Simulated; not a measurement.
# Br2Cu2Cl2, a composed functional: a self-consistent calculation at fixed positions

Program: an electronic-structure code (development build), plane waves with its own PAW datasets. The cell is a known structure type with other elements put in, at an estimated volume. It was generated, and needn't be a real material.

## Input

Lengths are in Å, energies in eV and positions fractional. Keys for the starting density, mixing and convergence are left out.

```yaml
crystal:
  lattice:
    - [3.944302, 0.0, 0.0]
    - [0.0, 3.418395, 0.0]
    - [0.0, 0.0, 7.840088]
  atoms:
    - { symbol: Br, position: [0.0, 0.5, 0.121] }
    - { symbol: Br, position: [0.5, 0.0, 0.879] }
    - { symbol: Cu, position: [0.0, 0.0, 0.97] }
    - { symbol: Cu, position: [0.5, 0.5, 0.03] }
    - { symbol: Cl, position: [0.0, 0.0, 0.345] }
    - { symbol: Cl, position: [0.5, 0.5, 0.655] }
kpoints:
  mp_grid: { grid: [5, 5, 3], shift: [0.5, 0.5, 0.0] }
magnetization:
  spin_polarized: false
scf:
  occupations: { method: fermi_dirac }
  lower_state_search: "off"
hamiltonian:
  pseudopotentials: { kind: paw }
  xc: { exchange: { rpw86: 0.28, rpbe: 0.72 }, correlation: lyp }
basis:
  ecutwfc: 420
```

## Result

- Free energy: -21032.1615 eV per cell, -3505.3603 eV per atom (its zero depends on the PAW datasets)
- Energy extrapolated to zero smearing: -21032.0858 eV per cell
- Valence electrons: 66
- k-points at the start of the run: 18
- Spin: not polarised

Electrons near each atom are the smooth valence density's integral over a sphere (radii in Å: Br 1.40, Cu 1.40, Cl 1.28). The spheres may overlap, only waves up to 11 Å⁻¹ are summed, and the values aren't ionic charges.

| Atom | Electrons |
|---|---|
| Br 1 | 7.32 |
| Br 2 | 7.32 |
| Cu 3 | 20.17 |
| Cu 4 | 20.17 |
| Cl 5 | 6.26 |
| Cl 6 | 6.26 |

Long-wave Fourier components of the smooth valence density, as its integral over the cell times exp(-iG·r), in electrons:

| h k l | d, Å | Re | Im |
|---|---|---|---|
| 0 0 1 | 7.840 | 37.1 | 0.00 |
| 0 0 2 | 3.920 | 27.0 | 0.00 |
| 1 0 1 | 3.523 | 0.00 | -6.16 |
| 1 0 -1 | 3.523 | 0.00 | 6.16 |
| 0 1 1 | 3.134 | 0.00 | 3.42 |
| 0 1 -1 | 3.134 | 0.00 | -3.42 |
| 1 0 2 | 2.780 | 0.00 | 11.2 |
| 1 0 -2 | 2.780 | 0.00 | -11.2 |
| 0 0 3 | 2.613 | 26.0 | 0.00 |
| 1 1 0 | 2.583 | 28.4 | 0.00 |
| 1 -1 0 | 2.583 | 28.4 | 0.00 |
| 0 1 2 | 2.576 | 0.00 | 19.2 |
| 0 1 -2 | 2.576 | 0.00 | -19.2 |
| 1 1 1 | 2.454 | 20.5 | 0.00 |

This state isn't known to be the ground state.
